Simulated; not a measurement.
# Yb4P4, r2SCAN +U: a self-consistent calculation at fixed positions

Program: an electronic-structure code (development build), plane waves with its own PAW datasets. The cell is strained, with displaced atoms. It was generated, and needn't be a real material.

## Input

Lengths are in Å, energies in eV and positions fractional. Keys for the starting density, mixing and convergence are left out.

```yaml
crystal:
  lattice:
    - [-2.787149, 2.779178, 5.634552]
    - [2.797745, -2.796157, 5.64834]
    - [2.807089, 2.80231, -0.001596]
  atoms:
    - { symbol: Yb, position: [0.290421, 0.238039, 0.990754] }
    - { symbol: Yb, position: [0.209772, 0.749176, 0.58374] }
    - { symbol: Yb, position: [0.736173, 0.256748, 0.467032] }
    - { symbol: Yb, position: [0.712179, 0.738872, 0.014389] }
    - { symbol: P, position: [0.997421, 0.006563, 0.97488] }
    - { symbol: P, position: [0.033519, 0.491535, 0.491589] }
    - { symbol: P, position: [0.435118, 0.037953, 0.508237] }
    - { symbol: P, position: [0.503309, 0.5422, 0.090523] }
kpoints:
  mp_grid: { grid: [3, 3, 5], shift: [0.5, 0.0, 0.0] }
magnetization:
  spin_polarized: false
scf:
  occupations: { method: fermi_dirac, width: 0.0675 }
hamiltonian:
  pseudopotentials: { kind: paw }
  xc: r2scan
  hubbard:
    projectors: all-electron-ortho-atomic
    sites: [{ species: Yb, l: f, u_eff: 3.73 }]
basis:
  ecutwfc: 500
```

## Result

- Free energy: -58265.3082 eV per cell, -7283.1635 eV per atom (its zero depends on the PAW datasets)
- Energy extrapolated to zero smearing: -58265.2408 eV per cell
- Valence electrons: 116
- k-points at the start of the run: 23
- Spin: not polarised

Electrons near each atom are the smooth valence density's integral over a sphere (radii in Å: Yb 1.40, P 1.39). The spheres may overlap, only waves up to 11 Å⁻¹ are summed, and the values aren't ionic charges.

| Atom | Electrons |
|---|---|
| Yb 1 | 22.34 |
| Yb 2 | 22.28 |
| Yb 3 | 22.12 |
| Yb 4 | 22.21 |
| P 5 | 4.56 |
| P 6 | 4.52 |
| P 7 | 4.73 |
| P 8 | 4.81 |

Eigenvalues of the Hubbard occupation matrices (for one spin):

- Yb 1 4f: 0.93 0.96 0.97 0.98 0.99 0.99 1.00
- Yb 2 4f: 0.94 0.96 0.97 0.98 0.99 0.99 1.00
- Yb 3 4f: 0.96 0.96 0.97 0.98 0.99 0.99 1.00
- Yb 4 4f: 0.95 0.97 0.98 0.99 0.99 0.99 1.00

Long-wave Fourier components of the smooth valence density, as its integral over the cell times exp(-iG·r), in electrons:

| h k l | d, Å | Re | Im |
|---|---|---|---|
| 0 1 0 | 6.477 | -0.89 | -0.26 |
| 1 0 0 | 6.456 | -6.77 | -1.71 |
| 1 1 0 | 5.641 | 0.60 | 2.43 |
| 0 0 1 | 3.966 | 2.40 | 3.85 |
| 1 -1 0 | 3.946 | 0.06 | -10.2 |
| 1 2 0 | 3.400 | 4.06 | 1.64 |
| 2 1 0 | 3.390 | 22.8 | 6.00 |
| 0 1 1 | 3.384 | -8.19 | 5.34 |
| 1 0 -1 | 3.382 | -25.5 | -4.94 |
| 0 1 -1 | 3.381 | 10.8 | 0.89 |
| 1 0 1 | 3.377 | 4.10 | 3.25 |
| 1 1 -1 | 3.246 | -53.4 | -11.8 |
| 1 1 1 | 3.244 | -59.4 | -2.77 |
| 0 2 0 | 3.239 | -60.3 | -5.80 |

This state isn't known to be the ground state.
